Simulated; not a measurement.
# W4Co4Te8, PBE: a self-consistent calculation at fixed positions

Program: an electronic-structure code (development build), plane waves with its own PAW datasets. The cell is a known structure type with other elements put in, then strained and with its atoms displaced. It was generated, and needn't be a real material.

## Input

Lengths are in Å, energies in eV and positions fractional. Keys for the starting density, mixing and convergence are left out.

```yaml
crystal:
  lattice:
    - [7.294945, 0.197183, -0.095841]
    - [3.465996, -6.76085, -0.162348]
    - [0.076245, -0.09891, -6.251237]
  atoms:
    - { symbol: W, position: [0.797894, 0.006721, 0.989351] }
    - { symbol: W, position: [0.697522, 0.022061, 0.490893] }
    - { symbol: W, position: [0.180846, 0.998482, 0.020414] }
    - { symbol: W, position: [0.306045, 0.004299, 0.495441] }
    - { symbol: Co, position: [0.41297, 0.113647, 0.835571] }
    - { symbol: Co, position: [0.039868, 0.91384, 0.362024] }
    - { symbol: Co, position: [0.554267, 0.871342, 0.154749] }
    - { symbol: Co, position: [0.951957, 0.118902, 0.656431] }
    - { symbol: Te, position: [0.597816, 0.311864, 0.747393] }
    - { symbol: Te, position: [0.919741, 0.676235, 0.234308] }
    - { symbol: Te, position: [0.382406, 0.706352, 0.249153] }
    - { symbol: Te, position: [0.112815, 0.315771, 0.722698] }
    - { symbol: Te, position: [0.098649, 0.801233, 0.735996] }
    - { symbol: Te, position: [0.380085, 0.238117, 0.258424] }
    - { symbol: Te, position: [0.897984, 0.225608, 0.248411] }
    - { symbol: Te, position: [0.5986, 0.784964, 0.766132] }
kpoints:
  mp_grid: { grid: [3, 3, 3], shift: [0.5, 0.5, 0.0] }
magnetization:
  spin_polarized: false
scf:
  occupations: { method: fermi_dirac }
  lower_state_search: "off"
hamiltonian:
  pseudopotentials: { kind: paw }
  xc: pbe
basis:
  ecutwfc: 420
```

## Result

- Free energy: -117877.9854 eV per cell, -7367.3741 eV per atom (its zero depends on the PAW datasets)
- Energy extrapolated to zero smearing: -117877.8169 eV per cell
- Valence electrons: 252
- k-points at the start of the run: 14
- Spin: not polarised

Electrons near each atom are the smooth valence density's integral over a sphere (radii in Å: W 1.40, Co 1.39, Te 1.40). The spheres may overlap, only waves up to 11 Å⁻¹ are summed, and the values aren't ionic charges.

| Atom | Electrons |
|---|---|
| W 1 | 12.72 |
| W 2 | 12.68 |
| W 3 | 12.94 |
| W 4 | 12.92 |
| Co 5 | 17.77 |
| Co 6 | 18.00 |
| Co 7 | 17.56 |
| Co 8 | 17.89 |
| Te 9 | 14.44 |
| Te 10 | 14.28 |
| Te 11 | 14.65 |
| Te 12 | 14.55 |
| Te 13 | 14.56 |
| Te 14 | 14.36 |
| Te 15 | 14.56 |
| Te 16 | 14.39 |

Long-wave Fourier components of the smooth valence density, as its integral over the cell times exp(-iG·r), in electrons:

| h k l | d, Å | Re | Im |
|---|---|---|---|
| 0 1 0 | 6.849 | 86.7 | -4.56 |
| 1 0 0 | 6.581 | 4.73 | -6.43 |
| 1 1 0 | 6.293 | 2.28 | -5.16 |
| 0 0 1 | 6.247 | -3.66 | -0.36 |
| 0 1 1 | 4.695 | 26.5 | 9.21 |
| 1 0 1 | 4.549 | -18.7 | 1.02 |
| 0 1 -1 | 4.540 | -31.2 | 5.04 |
| 1 1 1 | 4.521 | -19.1 | -3.58 |
| 1 0 -1 | 4.513 | -18.8 | 4.78 |
| 1 1 -1 | 4.351 | -17.2 | -1.02 |
| 1 -1 0 | 3.967 | 4.99 | 0.97 |
| 1 2 0 | 3.778 | 10.7 | -3.90 |
| 2 1 0 | 3.643 | 27.3 | 7.89 |
| 0 2 0 | 3.425 | -25.6 | 2.37 |

This state isn't known to be the ground state.
